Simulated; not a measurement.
# Li8I4Cl4, a composed functional: a self-consistent calculation at fixed positions

Program: an electronic-structure code (development build), plane waves with its own PAW datasets. The cell is a known structure type with other elements put in, then strained and with its atoms displaced. It was generated, and needn't be a real material.

## Input

Lengths are in Å, energies in eV and positions fractional. Keys for the starting density, mixing and convergence are left out.

```yaml
crystal:
  lattice:
    - [6.719128, -0.00287, 0.000368]
    - [-0.002792, 6.720484, 0.005617]
    - [0.000524, 0.007428, 8.841989]
  atoms:
    - { symbol: Li, position: [0.760049, 0.251306, 0.67196] }
    - { symbol: Li, position: [0.245167, 0.727949, 0.65456] }
    - { symbol: Li, position: [0.2495, 0.246106, 0.651014] }
    - { symbol: Li, position: [0.748038, 0.755726, 0.671272] }
    - { symbol: Li, position: [0.248127, 0.75967, 0.172609] }
    - { symbol: Li, position: [0.73853, 0.25504, 0.172675] }
    - { symbol: Li, position: [0.73774, 0.736904, 0.164907] }
    - { symbol: Li, position: [0.242833, 0.260601, 0.16901] }
    - { symbol: I, position: [0.989627, 0.004015, 0.512128] }
    - { symbol: I, position: [0.499909, 0.492281, 0.500628] }
    - { symbol: I, position: [0.497647, 0.492113, 0.004783] }
    - { symbol: I, position: [0.010381, 0.989179, 0.00879] }
    - { symbol: Cl, position: [0.018939, 0.497388, 0.258188] }
    - { symbol: Cl, position: [0.495726, 0.006732, 0.251148] }
    - { symbol: Cl, position: [0.48167, 0.97868, 0.760089] }
    - { symbol: Cl, position: [0.012196, 0.498495, 0.747624] }
kpoints:
  mp_grid: { grid: [3, 3, 2], shift: [0.0, 0.0, 0.5] }
magnetization:
  spin_polarized: false
scf:
  occupations: { method: gaussian, width: 0.0188 }
  lower_state_search: "off"
hamiltonian:
  pseudopotentials: { kind: paw }
  xc:
    exchange: { pbe: { weight: 1.0, kappa: 1.195, mu: 0.1857 } }
    correlation: lyp
basis:
  ecutwfc: 420
```

## Result

- Free energy: -35888.5102 eV per cell, -2243.0319 eV per atom (its zero depends on the PAW datasets)
- Energy extrapolated to zero smearing: -35888.5102 eV per cell
- Valence electrons: 120
- k-points at the start of the run: 9
- Spin: not polarised

Electrons near each atom are the smooth valence density's integral over a sphere (radii in Å: Li 1.40, I 1.40, Cl 1.28). The spheres may overlap, only waves up to 11 Å⁻¹ are summed, and the values aren't ionic charges.

| Atom | Electrons |
|---|---|
| Li 1 | 2.57 |
| Li 2 | 2.70 |
| Li 3 | 2.65 |
| Li 4 | 2.59 |
| Li 5 | 2.67 |
| Li 6 | 2.58 |
| Li 7 | 2.55 |
| Li 8 | 2.71 |
| I 9 | 15.20 |
| I 10 | 15.19 |
| I 11 | 15.19 |
| I 12 | 15.18 |
| Cl 13 | 6.25 |
| Cl 14 | 6.25 |
| Cl 15 | 6.23 |
| Cl 16 | 6.25 |

Long-wave Fourier components of the smooth valence density, as its integral over the cell times exp(-iG·r), in electrons:

| h k l | d, Å | Re | Im |
|---|---|---|---|
| 0 0 1 | 8.842 | -0.45 | -0.35 |
| 0 1 0 | 6.721 | -0.53 | -0.46 |
| 1 0 0 | 6.719 | -0.10 | -2.39 |
| 0 1 1 | 5.355 | -0.37 | 2.17 |
| 1 0 1 | 5.350 | -1.06 | -0.45 |
| 1 0 -1 | 5.349 | -0.69 | -2.64 |
| 0 1 -1 | 5.346 | 1.75 | 0.77 |
| 1 -1 0 | 4.754 | 32.4 | -0.49 |
| 1 1 0 | 4.750 | 32.7 | 1.67 |
| 0 0 2 | 4.421 | 23.3 | -18.6 |
| 1 -1 -1 | 4.189 | 0.98 | -2.96 |
| 1 1 1 | 4.186 | 1.11 | -0.69 |
| 1 -1 1 | 4.185 | -0.79 | -3.08 |
| 1 1 -1 | 4.182 | -1.05 | -0.65 |

This state isn't known to be the ground state.
